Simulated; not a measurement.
# Zn2C2O6, a composed functional: a self-consistent calculation at fixed positions

Program: an electronic-structure code (development build), plane waves with its own PAW datasets. The cell is strained, with displaced atoms. It was generated, and needn't be a real material.

## Input

Lengths are in Å, energies in eV and positions fractional. Keys for the starting density, mixing and convergence are left out.

```yaml
crystal:
  lattice:
    - [4.609205, 0.00056, -0.008154]
    - [-2.304117, 4.011922, -0.001231]
    - [-2.313217, 1.330523, 4.974663]
  atoms:
    - { symbol: Zn, position: [0.983336, 0.999198, 0.006297] }
    - { symbol: Zn, position: [0.511993, 0.508584, 0.507192] }
    - { symbol: C, position: [0.243658, 0.754832, 0.745753] }
    - { symbol: C, position: [0.748329, 0.250333, 0.244357] }
    - { symbol: O, position: [0.524304, 0.74176, 0.755519] }
    - { symbol: O, position: [0.270764, 0.023338, 0.763816] }
    - { symbol: O, position: [0.97015, 0.473409, 0.752968] }
    - { symbol: O, position: [0.471026, 0.24635, 0.257765] }
    - { symbol: O, position: [0.762422, 0.970359, 0.260746] }
    - { symbol: O, position: [0.011895, 0.519803, 0.253175] }
kpoints:
  mp_grid: { grid: [5, 5, 4], shift: [0.5, 0.5, 0.5] }
magnetization:
  spin_polarized: false
scf:
  occupations: { method: fermi_dirac }
  lower_state_search: "off"
hamiltonian:
  pseudopotentials: { kind: paw }
  xc: { exchange: r2scan, correlation: pbesol }
basis:
  ecutwfc: 500
```

## Result

- Free energy: -10585.7624 eV per cell, -1058.5762 eV per atom (its zero depends on the PAW datasets)
- Energy extrapolated to zero smearing: -10585.7624 eV per cell
- Valence electrons: 68
- k-points at the start of the run: 50
- Spin: not polarised

Electrons near each atom are the smooth valence density's integral over a sphere (radii in Å: Zn 1.40, C 1.06, O 0.95). The spheres may overlap, only waves up to 11 Å⁻¹ are summed, and the values aren't ionic charges.

| Atom | Electrons |
|---|---|
| Zn 1 | 11.41 |
| Zn 2 | 11.42 |
| C 3 | 6.13 |
| C 4 | 6.07 |
| O 5 | 6.04 |
| O 6 | 6.12 |
| O 7 | 6.06 |
| O 8 | 6.02 |
| O 9 | 6.05 |
| O 10 | 6.11 |

Long-wave Fourier components of the smooth valence density, as the integral over the cell of the density times exp(-iG·r), in electrons:

| h k l | d, Å | Re | Im |
|---|---|---|---|
| 0 0 1 | 4.972 | 0.05 | 0.05 |
| 0 1 0 | 3.877 | -0.10 | 0.54 |
| 1 -1 -1 | 3.862 | -0.12 | 1.75 |
| 1 0 0 | 3.857 | -0.20 | 2.14 |
| 1 0 -1 | 3.530 | 6.60 | 1.50 |
| 0 1 1 | 3.530 | 6.79 | -1.32 |
| 1 -1 0 | 3.520 | 6.81 | -0.03 |
| 0 1 -1 | 2.735 | 25.3 | 0.62 |
| 1 -1 -2 | 2.729 | 24.7 | 2.40 |
| 1 0 1 | 2.721 | 25.1 | -1.79 |
| 0 0 2 | 2.486 | -11.4 | 0.67 |
| 1 0 -2 | 2.396 | -0.23 | 1.28 |
| 0 1 2 | 2.391 | 0.32 | 1.37 |
| 1 -1 1 | 2.389 | -0.09 | -0.07 |

This state isn't known to be the ground state.
